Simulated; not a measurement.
# H4Br2, r2SCAN: a self-consistent calculation at fixed positions

Program: an electronic-structure code (development build), plane waves with its own PAW datasets. The cell is a known structure type with other elements put in, at an estimated volume. It was generated, and needn't be a real material.

## Input

Lengths are in Å, energies in eV and positions fractional. Keys for the starting density, mixing and convergence are left out.

```yaml
crystal:
  lattice:
    - [-2.874765, 2.874765, 2.464665]
    - [2.874765, -2.874765, 2.464665]
    - [2.874765, 2.874765, -2.464665]
  atoms:
    - { symbol: H, position: [0.658, 0.158, 0.816] }
    - { symbol: H, position: [0.158, 0.342, 0.5] }
    - { symbol: H, position: [0.342, 0.842, 0.184] }
    - { symbol: H, position: [0.842, 0.658, 0.5] }
    - { symbol: Br, position: [0.25, 0.25, 0.0] }
    - { symbol: Br, position: [0.75, 0.75, 0.0] }
kpoints:
  mp_grid: { grid: [5, 5, 5], shift: [0.0, 0.0, 0.0] }
magnetization:
  spin_polarized: false
scf:
  occupations: { method: cold, width: 0.058 }
  lower_state_search: "off"
hamiltonian:
  pseudopotentials: { kind: paw }
  xc: r2scan
basis:
  ecutwfc: 500
```

## Result

- Free energy: -5639.3535 eV per cell, -939.8923 eV per atom (its zero depends on the PAW datasets)
- Energy extrapolated to zero smearing: -5639.3522 eV per cell
- Valence electrons: 18
- k-points at the start of the run: 18
- Spin: not polarised

Electrons near each atom are the smooth valence density's integral over a sphere (radii in Å: H 0.66, Br 1.40). The spheres may overlap, only waves up to 11 Å⁻¹ are summed, and the values aren't ionic charges.

| Atom | Electrons |
|---|---|
| H 1 | 0.45 |
| H 2 | 0.45 |
| H 3 | 0.45 |
| H 4 | 0.45 |
| Br 5 | 6.03 |
| Br 6 | 6.03 |

Long-wave Fourier components of the smooth valence density, as its integral over the cell times exp(-iG·r), in electrons:

| h k l | d, Å | Re | Im |
|---|---|---|---|
| 0 0 1 | 4.066 | 7.39 | 0.00 |
| 1 -1 0 | 4.066 | 7.39 | 0.00 |
| 1 -1 1 | 2.875 | 4.12 | 0.00 |
| 1 -1 -1 | 2.875 | 4.12 | 0.00 |
| 1 1 -1 | 2.465 | -1.87 | 0.00 |
| 0 1 1 | 2.280 | 1.25 | 0.00 |
| 0 1 -2 | 2.280 | -1.25 | 0.00 |
| 1 0 1 | 2.280 | -1.25 | 0.00 |
| 1 0 -2 | 2.280 | 1.25 | 0.00 |
| 1 -2 0 | 2.280 | -1.25 | 0.00 |
| 1 -2 1 | 2.280 | 1.25 | 0.00 |
| 2 -1 0 | 2.280 | 1.25 | 0.00 |
| 2 -1 -1 | 2.280 | -1.25 | 0.00 |
| 0 2 -1 | 2.108 | -2.48 | 0.00 |

This state isn't known to be the ground state.
